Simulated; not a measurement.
# Zn8O8Ca3EuP8, PBE: a self-consistent calculation at fixed positions

Program: an electronic-structure code (development build), plane waves with its own PAW datasets. The cell is a crystal's, with a point defect. It was generated, and needn't be a real material.

## Input

Lengths are in Å, energies in eV and positions fractional. Keys for the starting density, mixing and convergence are left out.

```yaml
crystal:
  lattice:
    - [7.809526, 4.663093, 0.062913]
    - [-5.174541, 9.27109, -0.085422]
    - [0.078199, -0.027877, 8.160603]
  atoms:
    - { symbol: Zn, position: [0.327039, 0.501557, 0.701837] }
    - { symbol: Zn, position: [0.33632, 0.990787, 0.685096] }
    - { symbol: Zn, position: [0.833632, 0.260675, 0.697949] }
    - { symbol: Zn, position: [0.838792, 0.748597, 0.691636] }
    - { symbol: Zn, position: [0.179217, 0.252786, 0.312159] }
    - { symbol: Zn, position: [0.150104, 0.750383, 0.308907] }
    - { symbol: Zn, position: [0.667574, 0.999912, 0.310979] }
    - { symbol: Zn, position: [0.669315, 0.498731, 0.305728] }
    - { symbol: O, position: [0.335477, 0.503441, 0.464152] }
    - { symbol: O, position: [0.327343, 0.995344, 0.450065] }
    - { symbol: O, position: [0.835416, 0.248377, 0.45545] }
    - { symbol: O, position: [0.831275, 0.745146, 0.46036] }
    - { symbol: O, position: [0.163459, 0.242938, 0.535376] }
    - { symbol: O, position: [0.166048, 0.76267, 0.540618] }
    - { symbol: O, position: [0.673252, 0.995787, 0.548892] }
    - { symbol: O, position: [0.665727, 0.495542, 0.553462] }
    - { symbol: Ca, position: [0.998671, 0.007129, 0.001755] }
    - { symbol: Eu, position: [0.006261, 0.49373, 0.007814], spin: 7.0 }
    - { symbol: Ca, position: [0.501581, 0.751204, 0.996356] }
    - { symbol: Ca, position: [0.507438, 0.245632, 0.004416] }
    - { symbol: P, position: [0.332469, 0.501167, 0.24552] }
    - { symbol: P, position: [0.33898, 0.999055, 0.25741] }
    - { symbol: P, position: [0.82857, 0.24795, 0.258261] }
    - { symbol: P, position: [0.840483, 0.750341, 0.252199] }
    - { symbol: P, position: [0.160314, 0.251848, 0.751035] }
    - { symbol: P, position: [0.176495, 0.750002, 0.740618] }
    - { symbol: P, position: [0.678211, 0.99754, 0.746673] }
    - { symbol: P, position: [0.656171, 0.498021, 0.757498] }
kpoints:
  mp_grid: { grid: [2, 2, 3], shift: [0.5, 0.0, 0.0] }
magnetization:
  spin_polarized: true
scf:
  occupations: { method: fermi_dirac }
hamiltonian:
  pseudopotentials: { kind: paw }
  xc: pbe
basis:
  ecutwfc: 420
```

## Result

- Free energy: -51343.6343 eV per cell, -1833.7012 eV per atom (its zero depends on the PAW datasets)
- Energy extrapolated to zero smearing: -51343.4315 eV per cell
- Valence electrons: 231
- k-points at the start of the run: 6
- Spin: collinear

Electrons near each atom are the smooth valence density's integral over a sphere (radii in Å: Zn 1.40, O 0.95, Ca 1.40, Eu 1.40, P 1.39). The spheres may overlap, only waves up to 11 Å⁻¹ are summed, and the values aren't ionic charges. The spin moments are the program's own, from other spheres that don't overlap.

| Atom | Electrons | Spin moment, μB |
|---|---|---|
| Zn 1 | 11.01 | 0.00 |
| Zn 2 | 11.01 | 0.00 |
| Zn 3 | 10.95 | 0.00 |
| Zn 4 | 11.07 | 0.00 |
| Zn 5 | 11.19 | 0.00 |
| Zn 6 | 11.07 | 0.00 |
| Zn 7 | 11.00 | 0.00 |
| Zn 8 | 10.90 | 0.00 |
| O 9 | 5.62 | 0.00 |
| O 10 | 5.81 | 0.00 |
| O 11 | 5.75 | 0.00 |
| O 12 | 5.70 | 0.00 |
| O 13 | 5.67 | -0.01 |
| O 14 | 5.74 | 0.00 |
| O 15 | 5.76 | 0.00 |
| O 16 | 5.69 | 0.00 |
| Ca 17 | 8.17 | 0.00 |
| Eu 18 | 14.65 | 6.92 |
| Ca 19 | 8.18 | 0.00 |
| Ca 20 | 8.18 | 0.00 |
| P 21 | 4.45 | 0.00 |
| P 22 | 5.19 | 0.00 |
| P 23 | 5.04 | 0.00 |
| P 24 | 4.69 | 0.00 |
| P 25 | 4.50 | 0.00 |
| P 26 | 4.90 | 0.00 |
| P 27 | 5.02 | 0.00 |
| P 28 | 4.81 | 0.00 |

Long-wave Fourier components of the smooth valence density, as its integral over the cell times exp(-iG·r), in electrons:

| h k l | d, Å | Re | Im |
|---|---|---|---|
| 0 1 0 | 10.612 | -6.85 | 0.01 |
| 1 0 0 | 9.091 | 7.85 | 0.08 |
| 0 0 1 | 8.159 | -35.5 | -0.27 |
| 1 1 0 | 7.006 | -5.80 | 0.39 |
| 1 -1 0 | 6.806 | -7.17 | -0.11 |
| 0 1 -1 | 6.519 | -6.74 | -0.94 |
| 0 1 1 | 6.419 | -9.12 | -2.60 |
| 1 0 1 | 6.115 | 4.72 | -0.34 |
| 1 0 -1 | 6.031 | 5.16 | 1.46 |
| 1 1 1 | 5.316 | -3.17 | 2.97 |
| 1 1 -1 | 5.316 | -7.30 | -1.93 |
| 0 2 0 | 5.306 | 5.87 | 3.69 |
| 1 -1 1 | 5.280 | -8.79 | 2.44 |
| 1 -1 -1 | 5.174 | -3.24 | 3.68 |

This state isn't known to be the ground state.
